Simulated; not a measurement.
# CoS4Mo2, r2SCAN: a self-consistent calculation at fixed positions

Program: an electronic-structure code (development build), plane waves with its own PAW datasets. The cell is a slab in vacuum. It was generated, and needn't be a real material.

## Input

Lengths are in Å, energies in eV and positions fractional. Keys for the starting density, mixing and convergence are left out.

```yaml
crystal:
  lattice:
    - [3.22853, 0.0, 0.0]
    - [-1.602376, 6.275921, 0.0]
    - [0.0, 0.0, 12.82715]
  atoms:
    - { symbol: Co, position: [0.89107, 0.675795, 0.345234] }
    - { symbol: S, position: [0.186371, 0.362662, 0.362123] }
    - { symbol: S, position: [0.467848, 0.932217, 0.334651] }
    - { symbol: S, position: [0.102411, 0.111048, 0.121034] }
    - { symbol: S, position: [0.811685, 0.624707, 0.171451] }
    - { symbol: Mo, position: [0.225417, 0.431864, 0.062486] }
    - { symbol: Mo, position: [0.62359, 0.289823, 0.204278] }
kpoints:
  mp_grid: { grid: [6, 3, 1], shift: [0.5, 0.5, 0.0] }
magnetization:
  spin_polarized: false
scf:
  occupations: { method: fermi_dirac, width: 0.0231 }
  lower_state_search: "off"
hamiltonian:
  pseudopotentials: { kind: paw }
  xc: r2scan
basis:
  ecutwfc: 500
```

## Result

- Free energy: -18688.9872 eV per cell, -2669.8553 eV per atom (its zero depends on the PAW datasets)
- Energy extrapolated to zero smearing: -18688.9800 eV per cell
- Valence electrons: 69
- k-points at the start of the run: 9
- Spin: not polarised

Electrons near each atom are the smooth valence density's integral over a sphere (radii in Å: Co 1.39, S 1.32, Mo 1.40). The spheres may overlap, only waves up to 11 Å⁻¹ are summed, and the values aren't ionic charges.

| Atom | Electrons |
|---|---|
| Co 1 | 16.69 |
| S 2 | 5.27 |
| S 3 | 5.28 |
| S 4 | 6.01 |
| S 5 | 5.77 |
| Mo 6 | 12.98 |
| Mo 7 | 13.37 |

Long-wave Fourier components of the smooth valence density, as the integral over the cell of the density times exp(-iG·r), in electrons:

| h k l | d, Å | Re | Im |
|---|---|---|---|
| 0 0 1 | 12.827 | 7.00 | -50.2 |
| 0 0 2 | 6.414 | -13.1 | -0.44 |
| 0 1 0 | 6.276 | -19.2 | -4.04 |
| 0 1 1 | 5.637 | -7.20 | -3.02 |
| 0 1 -1 | 5.637 | -4.37 | -26.3 |
| 0 1 2 | 4.486 | -21.1 | 0.55 |
| 0 1 -2 | 4.486 | 17.8 | -3.69 |
| 0 0 3 | 4.276 | 10.9 | -11.1 |
| 0 1 3 | 3.534 | -3.82 | 21.8 |
| 0 1 -3 | 3.534 | -6.96 | 8.89 |
| 0 0 4 | 3.207 | -14.7 | -10.8 |
| 0 2 0 | 3.138 | -7.45 | -0.82 |
| 1 0 0 | 3.128 | 7.05 | 3.64 |
| 1 -1 0 | 3.125 | 3.31 | -11.1 |

This state isn't known to be the ground state. Spin polarisation was switched off, and a magnetic state may lie much lower.
